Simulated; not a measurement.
# Pt, PBE: a self-consistent calculation at fixed positions

Program: an electronic-structure code (development build), plane waves with its own PAW datasets. The system is an isolated atom, molecule or cluster in a periodic box.

## Input

Lengths are in Å, energies in eV and positions fractional. Keys for the starting density, mixing and convergence are left out.

```yaml
crystal:
  lattice:
    - [8.069271, 0.0, 0.0]
    - [0.0, 5.526137, 0.0]
    - [0.0, 0.0, 5.62681]
  atoms:
    - { symbol: Pt, position: [0.61699, 0.778796, 0.72809] }
kpoints:
  mp_grid: { grid: [1, 1, 1], shift: [0.0, 0.0, 0.0] }
magnetization:
  spin_polarized: false
scf:
  occupations: { method: fermi_dirac }
  lower_state_search: "off"
hamiltonian:
  pseudopotentials: { kind: paw }
  xc: pbe
basis:
  ecutwfc: 420
```

## Result

- Free energy: -12517.6667 eV per cell, -12517.6667 eV per atom (its zero depends on the PAW datasets)
- Energy extrapolated to zero smearing: -12517.4458 eV per cell
- Valence electrons: 18
- k-points at the start of the run: 1
- Spin: not polarised

Electrons near each atom are the smooth valence density's integral over a sphere (radii in Å: Pt 1.40). The spheres may overlap, only waves up to 11 Å⁻¹ are summed, and the values aren't ionic charges.

| Atom | Electrons |
|---|---|
| Pt 1 | 16.43 |

Long-wave Fourier components of the smooth valence density, as its integral over the cell times exp(-iG·r), in electrons:

| h k l | d, Å | Re | Im |
|---|---|---|---|
| 1 0 0 | 8.069 | -12.3 | 11.2 |
| 0 0 1 | 5.627 | -2.10 | 15.2 |
| 0 1 0 | 5.526 | 2.74 | 15.0 |
| 1 0 1 | 4.615 | -8.04 | -11.8 |
| 1 0 -1 | 4.615 | 10.9 | 9.18 |
| 1 1 0 | 4.559 | -11.3 | -8.65 |
| 1 -1 0 | 4.559 | 7.48 | 12.1 |
| 2 0 0 | 4.035 | 1.35 | -13.4 |
| 0 1 1 | 3.943 | -13.2 | 0.57 |
| 0 1 -1 | 3.943 | 12.5 | -4.13 |
| 1 1 1 | 3.542 | 8.81 | -8.68 |
| 1 1 -1 | 3.542 | -6.12 | 10.8 |
| 1 -1 1 | 3.542 | -11.3 | 5.00 |
| 1 -1 -1 | 3.542 | 9.52 | -7.89 |

This state isn't known to be the ground state.
